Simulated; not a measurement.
# TlBi, LDA: a self-consistent calculation at fixed positions

Program: an electronic-structure code (development build), plane waves with its own PAW datasets. The cell is a known structure type with other elements put in, then strained and with its atoms displaced. It was generated, and needn't be a real material.

## Input

Lengths are in Å, energies in eV and positions fractional. Keys for the starting density, mixing and convergence are left out.

```yaml
crystal:
  lattice:
    - [4.74516, -0.031181, 0.120334]
    - [-0.031181, 4.820379, -0.104832]
    - [0.120334, -0.104832, 4.888095]
  atoms:
    - { symbol: Tl, position: [0.036175, 0.992844, 0.016737] }
    - { symbol: Bi, position: [0.479739, 0.502376, 0.543602] }
kpoints:
  mp_grid: { grid: [4, 4, 4], shift: [0.0, 0.5, 0.5] }
magnetization:
  spin_polarized: false
scf:
  occupations: { method: cold, width: 0.041 }
  lower_state_search: "off"
hamiltonian:
  pseudopotentials: { kind: paw }
  xc: lda
basis:
  ecutwfc: 420
```

## Result

- Free energy: -23230.2667 eV per cell, -11615.1334 eV per atom (its zero depends on the PAW datasets)
- Energy extrapolated to zero smearing: -23230.2669 eV per cell
- Valence electrons: 28
- k-points at the start of the run: 32
- Spin: not polarised

Electrons near each atom are the smooth valence density's integral over a sphere (radii in Å: Tl 1.40, Bi 1.40). The spheres may overlap, only waves up to 11 Å⁻¹ are summed, and the values aren't ionic charges.

| Atom | Electrons |
|---|---|
| Tl 1 | 11.10 |
| Bi 2 | 12.62 |

Long-wave Fourier components of the smooth valence density, as its integral over the cell times exp(-iG·r), in electrons:

| h k l | d, Å | Re | Im |
|---|---|---|---|
| 0 0 1 | 4.880 | -1.15 | 2.05 |
| 0 1 0 | 4.817 | -1.52 | 0.61 |
| 1 0 0 | 4.740 | -1.60 | -3.62 |
| 0 1 -1 | 3.504 | 16.7 | 3.52 |
| 1 0 1 | 3.488 | 16.4 | -3.91 |
| 1 -1 0 | 3.398 | 16.2 | -0.83 |
| 1 1 0 | 3.360 | 16.2 | -0.41 |
| 0 1 1 | 3.357 | 16.0 | -2.96 |
| 1 0 -1 | 3.319 | 15.5 | 2.45 |
| 1 -1 1 | 2.879 | -1.25 | -1.45 |
| 1 1 1 | 2.774 | -0.98 | -0.64 |
| 1 1 -1 | 2.760 | -0.30 | -3.15 |
| 1 -1 -1 | 2.707 | -0.29 | -3.80 |
| 0 0 2 | 2.440 | 10.4 | -4.29 |

This state isn't known to be the ground state.
